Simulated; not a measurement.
# Hg4I4, a composed functional: a self-consistent calculation at fixed positions

Program: an electronic-structure code (development build), plane waves with its own PAW datasets. The cell is strained, with displaced atoms. It was generated, and needn't be a real material.

## Input

Lengths are in Å, energies in eV and positions fractional. Keys for the starting density, mixing and convergence are left out.

```yaml
crystal:
  lattice:
    - [-2.461759, 7.383417, 5.813641]
    - [4.918276, -0.000227, -0.001933]
    - [2.461306, 2.45962, -5.811903]
  atoms:
    - { symbol: Hg, position: [0.05784, 0.096446, 0.853593] }
    - { symbol: Hg, position: [0.553963, 0.104766, 0.340986] }
    - { symbol: Hg, position: [0.446988, 0.901499, 0.667802] }
    - { symbol: Hg, position: [0.953118, 0.892049, 0.157397] }
    - { symbol: I, position: [0.177457, 0.354797, 0.470506] }
    - { symbol: I, position: [0.676927, 0.348335, 0.967951] }
    - { symbol: I, position: [0.329653, 0.63501, 0.029294] }
    - { symbol: I, position: [0.824673, 0.643709, 0.533053] }
kpoints:
  mp_grid: { grid: [2, 4, 3], shift: [0.5, 0.0, 0.0] }
magnetization:
  spin_polarized: false
scf:
  occupations: { method: fermi_dirac }
  lower_state_search: "off"
hamiltonian:
  pseudopotentials: { kind: paw }
  xc: { exchange: r2scan, correlation: pbesol }
basis:
  ecutwfc: 500
```

## Result

- Free energy: -85521.2347 eV per cell, -10690.1543 eV per atom (its zero depends on the PAW datasets)
- Energy extrapolated to zero smearing: -85521.2347 eV per cell
- Valence electrons: 148
- k-points at the start of the run: 12
- Spin: not polarised

Electrons near each atom are the smooth valence density's integral over a sphere (radii in Å: Hg 1.40, I 1.40). The spheres may overlap, only waves up to 11 Å⁻¹ are summed, and the values aren't ionic charges.

| Atom | Electrons |
|---|---|
| Hg 1 | 18.61 |
| Hg 2 | 18.54 |
| Hg 3 | 18.56 |
| Hg 4 | 18.61 |
| I 5 | 15.08 |
| I 6 | 15.08 |
| I 7 | 15.10 |
| I 8 | 15.07 |

Long-wave Fourier components of the smooth valence density, as its integral over the cell times exp(-iG·r), in electrons:

| h k l | d, Å | Re | Im |
|---|---|---|---|
| 1 0 0 | 9.065 | -0.43 | -0.90 |
| 0 0 1 | 6.087 | 2.10 | 0.37 |
| 1 0 -1 | 5.811 | 1.19 | 0.39 |
| 2 0 0 | 4.532 | 19.2 | -1.05 |
| 1 0 1 | 4.531 | 17.8 | -2.04 |
| 1 -1 -1 | 4.531 | 18.5 | 1.37 |
| 0 1 0 | 4.528 | 18.5 | -0.52 |
| 0 1 1 | 4.323 | 0.60 | 0.60 |
| 1 -1 0 | 4.322 | 0.41 | -1.95 |
| 2 0 -1 | 4.204 | 3.36 | 0.99 |
| 2 -1 -1 | 3.827 | 2.24 | -4.05 |
| 1 1 0 | 3.825 | 0.13 | 1.20 |
| 2 -1 0 | 3.479 | 101 | -5.06 |
| 1 1 1 | 3.479 | 101 | -1.69 |

This state isn't known to be the ground state.
